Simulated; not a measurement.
# NiMn3N, a composed functional: a self-consistent calculation at fixed positions

Program: an electronic-structure code (development build), plane waves with its own PAW datasets. The cell matches entry 1009044 of the Crystallography Open Database, at 1.038 times its volume per atom.

## Input

Lengths are in Å, energies in eV and positions fractional. Keys for the starting density, mixing and convergence are left out.

```yaml
crystal:
  lattice:
    - [3.934938, 0.0, 0.0]
    - [0.0, 3.934938, 0.0]
    - [0.0, 0.0, 3.934938]
  atoms:
    - { symbol: Ni, position: [0.0, 0.0, 0.0], spin: 2.0 }
    - { symbol: Mn, position: [0.0, 0.5, 0.5], spin: -4.5 }
    - { symbol: Mn, position: [0.5, 0.0, 0.5], spin: 4.5 }
    - { symbol: Mn, position: [0.5, 0.5, 0.0], spin: -4.5 }
    - { symbol: "N", position: [0.5, 0.5, 0.5], spin: 0.0 }
kpoints:
  mp_grid: { grid: [5, 5, 5], shift: [0, 0, 0] }
magnetization:
  spin_polarized: true
scf:
  occupations: { method: fermi_dirac }
hamiltonian:
  pseudopotentials: { kind: paw }
  xc: { preset: r2scan0, exx: 0.213 }
basis:
  ecutwfc: 500
```

## Result

- Free energy: -17937.3409 eV per cell, -3587.4682 eV per atom (its zero depends on the PAW datasets)
- Energy extrapolated to zero smearing: -17937.3355 eV per cell
- Valence electrons: 68
- k-points at the start of the run: 18
- Spin: collinear
- Total spin moment of the cell: about -12.1 μB

Electrons near each atom are the smooth valence density's integral over a sphere (radii in Å: Ni 1.38, Mn 1.40, N 1.02). The spheres may overlap, only waves up to 11 Å⁻¹ are summed, and the values aren't ionic charges. The spin moments are the program's own, from other spheres that don't overlap.

| Atom | Electrons | Spin moment, μB |
|---|---|---|
| Ni 1 | 17.46 | -0.95 |
| Mn 2 | 14.71 | -3.45 |
| Mn 3 | 14.71 | -3.46 |
| Mn 4 | 14.71 | -3.45 |
| N 5 | 5.26 | 0.14 |

Long-wave Fourier components of the smooth valence density, as its integral over the cell times exp(-iG·r), in electrons:

| h k l | d, Å | Re | Im |
|---|---|---|---|
| 0 0 1 | 3.935 | -0.67 | 0.00 |
| 0 1 0 | 3.935 | -0.64 | 0.00 |
| 1 0 0 | 3.935 | -0.67 | 0.00 |
| 0 1 1 | 2.782 | 6.41 | 0.00 |
| 0 1 -1 | 2.782 | 6.41 | 0.00 |
| 1 0 1 | 2.782 | 6.36 | 0.00 |
| 1 0 -1 | 2.782 | 6.36 | 0.00 |
| 1 1 0 | 2.782 | 6.41 | 0.00 |
| 1 -1 0 | 2.782 | 6.41 | 0.00 |
| 1 1 1 | 2.272 | 34.3 | 0.00 |
| 1 1 -1 | 2.272 | 34.3 | 0.00 |
| 1 -1 1 | 2.272 | 34.3 | 0.00 |
| 1 -1 -1 | 2.272 | 34.3 | 0.00 |
| 0 0 2 | 1.968 | 34.5 | 0.00 |

This state isn't known to be the ground state.
